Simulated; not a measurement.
# CoS4Mo2, revPBE +U: a self-consistent calculation at fixed positions

Program: an electronic-structure code (development build), plane waves with its own PAW datasets. The cell is strained, with displaced atoms. It was generated, and needn't be a real material.

## Input

Lengths are in Å, energies in eV and positions fractional. Keys for the starting density, mixing and convergence are left out.

```yaml
crystal:
  lattice:
    - [-0.010404, 3.259657, 0.010482]
    - [3.819401, -1.625047, 5.229884]
    - [2.751942, -0.025563, -5.09835]
  atoms:
    - { symbol: Co, position: [0.999841, 0.028951, 0.993297], spin: -0.13 }
    - { symbol: S, position: [0.334302, 0.748609, 0.020915] }
    - { symbol: S, position: [0.630553, 0.292602, 0.940786] }
    - { symbol: S, position: [0.0752, 0.185855, 0.443671] }
    - { symbol: S, position: [0.931716, 0.828941, 0.60467] }
    - { symbol: Mo, position: [0.301515, 0.489609, 0.308754], spin: -0.17 }
    - { symbol: Mo, position: [0.725315, 0.47251, 0.67957], spin: -0.17 }
kpoints:
  mp_grid: { grid: [6, 3, 4], shift: [0.0, 0.5, 0.5] }
magnetization:
  spin_polarized: true
scf:
  occupations: { method: fermi_dirac, width: 0.0146 }
hamiltonian:
  pseudopotentials: { kind: paw }
  xc: revpbe
  hubbard:
    projectors: all-electron-ortho-atomic
    sites: [{ species: Co, l: d, u_eff: 6.43 }]
basis:
  ecutwfc: 420
```

## Result

- Free energy: -18669.4064 eV per cell, -2667.0581 eV per atom (its zero depends on the PAW datasets)
- Valence electrons: 69
- Spin: collinear
- Total spin moment of the cell: about -1.8 μB

Electrons near each atom are the smooth valence density's integral over a sphere (radii in Å: Co 1.39, S 1.32, Mo 1.40). The spheres may overlap, only waves up to 11 Å⁻¹ are summed, and the values aren't ionic charges. The spin moments are the program's own, from other spheres that don't overlap.

| Atom | Electrons | Spin moment, μB |
|---|---|---|
| Co 1 | 16.96 | -1.62 |
| S 2 | 5.39 | 0.05 |
| S 3 | 5.64 | 0.03 |
| S 4 | 5.58 | 0.01 |
| S 5 | 5.51 | 0.04 |
| Mo 6 | 12.65 | -0.17 |
| Mo 7 | 12.95 | -0.01 |

Eigenvalues of the Hubbard occupation matrices (spin up; spin down):

- Co 1 3d: 0.07 0.14 0.92 0.95 0.97; 0.91 0.96 0.97 0.97 0.98

Long-wave Fourier components of the smooth valence density, as its integral over the cell times exp(-iG·r), in electrons:

| h k l | d, Å | Re | Im |
|---|---|---|---|
| 0 1 0 | 5.843 | -5.08 | -5.56 |
| 0 0 1 | 5.226 | 7.19 | 2.58 |
| 0 1 -1 | 5.154 | 19.7 | -1.79 |
| 0 1 1 | 3.259 | 16.3 | 0.27 |
| 0 2 -1 | 3.207 | 7.85 | -4.05 |
| 1 -1 0 | 3.142 | 16.1 | 0.84 |
| 1 0 0 | 3.138 | 10.7 | -0.11 |
| 0 2 0 | 2.921 | 18.3 | 0.69 |
| 0 1 -2 | 2.896 | 17.3 | -2.45 |
| 1 0 -1 | 2.851 | 22.1 | -2.59 |
| 1 -1 1 | 2.830 | 19.6 | 0.11 |
| 0 0 2 | 2.613 | 8.17 | 0.57 |
| 0 2 -2 | 2.577 | -5.14 | -6.16 |
| 1 -1 -1 | 2.574 | -7.69 | 3.59 |

This state isn't known to be the ground state.
